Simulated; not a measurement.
# CrCaF5, PBE with spin-orbit coupling: a self-consistent calculation at fixed positions

Program: an electronic-structure code (development build), plane waves with its own PAW datasets. The cell is a crystal's, with a point defect. It was generated, and needn't be a real material.

## Input

Lengths are in Å, energies in eV and positions fractional. Keys for the starting density, mixing and convergence are left out.

```yaml
crystal:
  lattice:
    - [2.64741, 4.668197, 0.013408]
    - [-2.713872, 4.706569, 0.067396]
    - [-0.025578, -3.083676, 4.7217]
  atoms:
    - { symbol: Cr, position: [0.033145, 0.001961, 0.02749], spin: 3, spin_axis: [0.69699, 0.6285, 0.34523] }
    - { symbol: Ca, position: [0.458414, 0.521948, 0.4735] }
    - { symbol: F, position: [0.21976, 0.640779, 0.778697] }
    - { symbol: F, position: [0.894719, 0.247606, 0.760373] }
    - { symbol: F, position: [0.637407, 0.950877, 0.790637] }
    - { symbol: F, position: [0.100205, 0.754987, 0.230621] }
    - { symbol: F, position: [0.35378, 0.084685, 0.195959] }
kpoints:
  mp_grid: { grid: [4, 4, 4], shift: [0.5, 0.5, 0.5] }
magnetization:
  noncollinear: true
  spin_orbit: true
scf:
  occupations: { method: fermi_dirac }
hamiltonian:
  pseudopotentials: { kind: paw_fr }
  xc: pbe
basis:
  ecutwfc: 420
```

## Result

- Free energy: -9242.4385 eV per cell, -1320.3484 eV per atom (its zero depends on the PAW datasets)
- Energy extrapolated to zero smearing: -9242.4303 eV per cell
- Valence electrons: 59
- k-points at the start of the run: 64
- Spin: spinor wavefunctions
- Total spin moment of the cell: about (2.6, 0.6, 1.3) μB

Electrons near each atom are the smooth valence density's integral over a sphere (radii in Å: Cr 1.40, Ca 1.40, F 0.96). The spheres may overlap, only waves up to 11 Å⁻¹ are summed, and the values aren't ionic charges. The spin moments are the program's own, under a smooth weight round each atom that overlaps its neighbours', so an atom can show some of a neighbour's spin and they needn't add up to the total.

| Atom | Electrons | Spin moment (x, y, z), μB |
|---|---|---|
| Cr 1 | 14.19 | 2.23, 0.55, 1.11 |
| Ca 2 | 8.64 | 0.01, 0.00, 0.00 |
| F 3 | 6.69 | 0.14, 0.03, 0.07 |
| F 4 | 6.67 | 0.07, 0.02, 0.03 |
| F 5 | 6.68 | 0.13, 0.03, 0.06 |
| F 6 | 6.76 | 0.14, 0.03, 0.07 |
| F 7 | 6.79 | 0.32, 0.08, 0.16 |

Long-wave Fourier components of the smooth valence density, as its integral over the cell times exp(-iG·r), in electrons:

| h k l | d, Å | Re | Im |
|---|---|---|---|
| 0 0 1 | 4.747 | 10.0 | 3.70 |
| 0 1 0 | 4.482 | 11.9 | 4.57 |
| 1 1 -1 | 4.429 | 2.25 | -3.48 |
| 1 0 0 | 4.388 | 7.23 | -10.4 |
| 1 1 0 | 3.946 | 17.5 | 4.36 |
| 1 0 -1 | 3.894 | 26.7 | -2.18 |
| 0 1 -1 | 3.866 | 16.2 | 3.59 |
| 0 1 1 | 2.870 | 19.1 | -3.84 |
| 1 1 -2 | 2.812 | 14.7 | -6.45 |
| 1 0 1 | 2.809 | 2.81 | -1.93 |
| 1 2 -1 | 2.716 | 3.09 | 4.53 |
| 2 1 -1 | 2.683 | 1.08 | -5.08 |
| 1 -1 0 | 2.680 | 0.06 | 2.24 |
| 1 1 1 | 2.453 | 1.21 | -0.16 |

This state isn't known to be the ground state.
